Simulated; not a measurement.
# Sc4Sb4, r2SCAN: a self-consistent calculation at fixed positions

Program: an electronic-structure code (development build), plane waves with its own PAW datasets. The cell is disordered. It was generated, and needn't be a real material.

## Input

Lengths are in Å, energies in eV and positions fractional. Keys for the starting density, mixing and convergence are left out.

```yaml
crystal:
  lattice:
    - [6.559991, -0.35415, 0.977399]
    - [0.356254, 5.347499, -0.453035]
    - [0.272346, -0.380401, 5.765321]
  atoms:
    - { symbol: Sc, position: [0.383079, 0.575003, 0.455439] }
    - { symbol: Sc, position: [0.788492, 0.222363, 0.103633] }
    - { symbol: Sc, position: [0.979451, 0.272318, 0.570417] }
    - { symbol: Sc, position: [0.298054, 0.110659, 0.091289] }
    - { symbol: Sb, position: [0.834311, 0.756295, 0.470027] }
    - { symbol: Sb, position: [0.069267, 0.643255, 0.01425] }
    - { symbol: Sb, position: [0.624662, 0.713744, 0.00843] }
    - { symbol: Sb, position: [0.505009, 0.09604, 0.587898] }
kpoints:
  mp_grid: { grid: [3, 4, 3], shift: [0.0, 0.0, 0.5] }
magnetization:
  spin_polarized: false
scf:
  occupations: { method: fermi_dirac }
  lower_state_search: "off"
hamiltonian:
  pseudopotentials: { kind: paw }
  xc: r2scan
basis:
  ecutwfc: 500
```

## Result

- Free energy: -34561.0086 eV per cell, -4320.1261 eV per atom (its zero depends on the PAW datasets)
- Energy extrapolated to zero smearing: -34560.8888 eV per cell
- Valence electrons: 104
- k-points at the start of the run: 19
- Spin: not polarised

Electrons near each atom are the smooth valence density's integral over a sphere (radii in Å: Sc 1.40, Sb 1.40). The spheres may overlap, only waves up to 11 Å⁻¹ are summed, and the values aren't ionic charges.

| Atom | Electrons |
|---|---|
| Sc 1 | 9.44 |
| Sc 2 | 9.48 |
| Sc 3 | 9.47 |
| Sc 4 | 9.44 |
| Sb 5 | 13.25 |
| Sb 6 | 13.19 |
| Sb 7 | 13.23 |
| Sb 8 | 13.24 |

Long-wave Fourier components of the smooth valence density, as the integral over the cell of the density times exp(-iG·r), in electrons:

| h k l | d, Å | Re | Im |
|---|---|---|---|
| 1 0 0 | 6.509 | -2.11 | 10.5 |
| 0 0 1 | 5.608 | -0.01 | -6.62 |
| 0 1 0 | 5.318 | -0.63 | 7.83 |
| 1 0 1 | 4.740 | 4.68 | -5.10 |
| 0 1 -1 | 4.183 | -7.18 | 4.38 |
| 1 1 0 | 4.180 | -18.0 | 3.22 |
| 1 -1 0 | 4.060 | -3.50 | 0.54 |
| 1 0 -1 | 3.884 | 3.81 | -0.28 |
| 1 -1 1 | 3.738 | -6.84 | -11.0 |
| 0 1 1 | 3.600 | -0.18 | 9.33 |
| 1 1 1 | 3.368 | 1.15 | -13.0 |
| 1 1 -1 | 3.335 | 2.35 | -2.95 |
| 2 0 0 | 3.255 | 6.88 | 6.13 |
| 2 0 1 | 3.095 | -7.23 | -11.8 |

This state isn't known to be the ground state.
